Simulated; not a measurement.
# Ba4Br8, PBE: a self-consistent calculation at fixed positions

Program: an electronic-structure code (development build), plane waves with its own PAW datasets. The cell matches entry 1563114 of the Crystallography Open Database, at 0.987 times its volume per atom.

## Input

Lengths are in Å, energies in eV and positions fractional. Keys for the starting density, mixing and convergence are left out.

```yaml
crystal:
  lattice:
    - [8.240184, 0.0, 0.0]
    - [0.0, 4.938674, 0.0]
    - [0.0, 0.0, 9.88392]
  atoms:
    - { symbol: Ba, position: [0.2491, 0.25, 0.1179] }
    - { symbol: Ba, position: [0.2509, 0.75, 0.6179] }
    - { symbol: Ba, position: [0.7491, 0.25, 0.3821] }
    - { symbol: Ba, position: [0.7509, 0.75, 0.8821] }
    - { symbol: Br, position: [0.1431, 0.25, 0.4299] }
    - { symbol: Br, position: [0.3569, 0.75, 0.9299] }
    - { symbol: Br, position: [0.6431, 0.25, 0.0701] }
    - { symbol: Br, position: [0.8569, 0.75, 0.5701] }
    - { symbol: Br, position: [0.0287, 0.25, 0.8293] }
    - { symbol: Br, position: [0.4713, 0.75, 0.3293] }
    - { symbol: Br, position: [0.5287, 0.25, 0.6707] }
    - { symbol: Br, position: [0.9713, 0.75, 0.1707] }
kpoints:
  mp_grid: { grid: [3, 4, 2], shift: [0.0, 0.0, 0.0] }
magnetization:
  spin_polarized: false
scf:
  occupations: { method: fermi_dirac, width: 0.0698 }
  lower_state_search: "off"
hamiltonian:
  pseudopotentials: { kind: paw }
  xc: pbe
basis:
  ecutwfc: 420
```

## Result

- Free energy: -46090.4589 eV per cell, -3840.8716 eV per atom (its zero depends on the PAW datasets)
- Energy extrapolated to zero smearing: -46090.4589 eV per cell
- Valence electrons: 96
- k-points at the start of the run: 12
- Spin: not polarised

Electrons near each atom are the smooth valence density's integral over a sphere (radii in Å: Ba 1.40, Br 1.40). The spheres may overlap, only waves up to 11 Å⁻¹ are summed, and the values aren't ionic charges.

| Atom | Electrons |
|---|---|
| Ba 1 | 7.32 |
| Ba 2 | 7.32 |
| Ba 3 | 7.32 |
| Ba 4 | 7.32 |
| Br 5 | 6.15 |
| Br 6 | 6.15 |
| Br 7 | 6.15 |
| Br 8 | 6.15 |
| Br 9 | 6.09 |
| Br 10 | 6.09 |
| Br 11 | 6.09 |
| Br 12 | 6.09 |

Long-wave Fourier components of the smooth valence density, as its integral over the cell times exp(-iG·r), in electrons:

| h k l | d, Å | Re | Im |
|---|---|---|---|
| 1 0 1 | 6.329 | -2.05 | 0.00 |
| 1 0 -1 | 6.329 | -2.05 | 0.00 |
| 0 0 2 | 4.942 | 4.27 | 0.00 |
| 0 1 1 | 4.418 | -6.72 | 0.00 |
| 0 1 -1 | 4.418 | 6.72 | 0.00 |
| 1 0 2 | 4.238 | -7.88 | 0.00 |
| 1 0 -2 | 4.238 | 7.88 | 0.00 |
| 2 0 0 | 4.120 | -8.57 | 0.00 |
| 1 1 1 | 3.894 | -4.23 | 0.00 |
| 1 1 -1 | 3.894 | -4.23 | 0.00 |
| 1 -1 1 | 3.894 | 4.23 | 0.00 |
| 1 -1 -1 | 3.894 | 4.23 | 0.00 |
| 2 0 1 | 3.803 | -1.99 | 0.00 |
| 2 0 -1 | 3.803 | 1.99 | 0.00 |

This state isn't known to be the ground state.
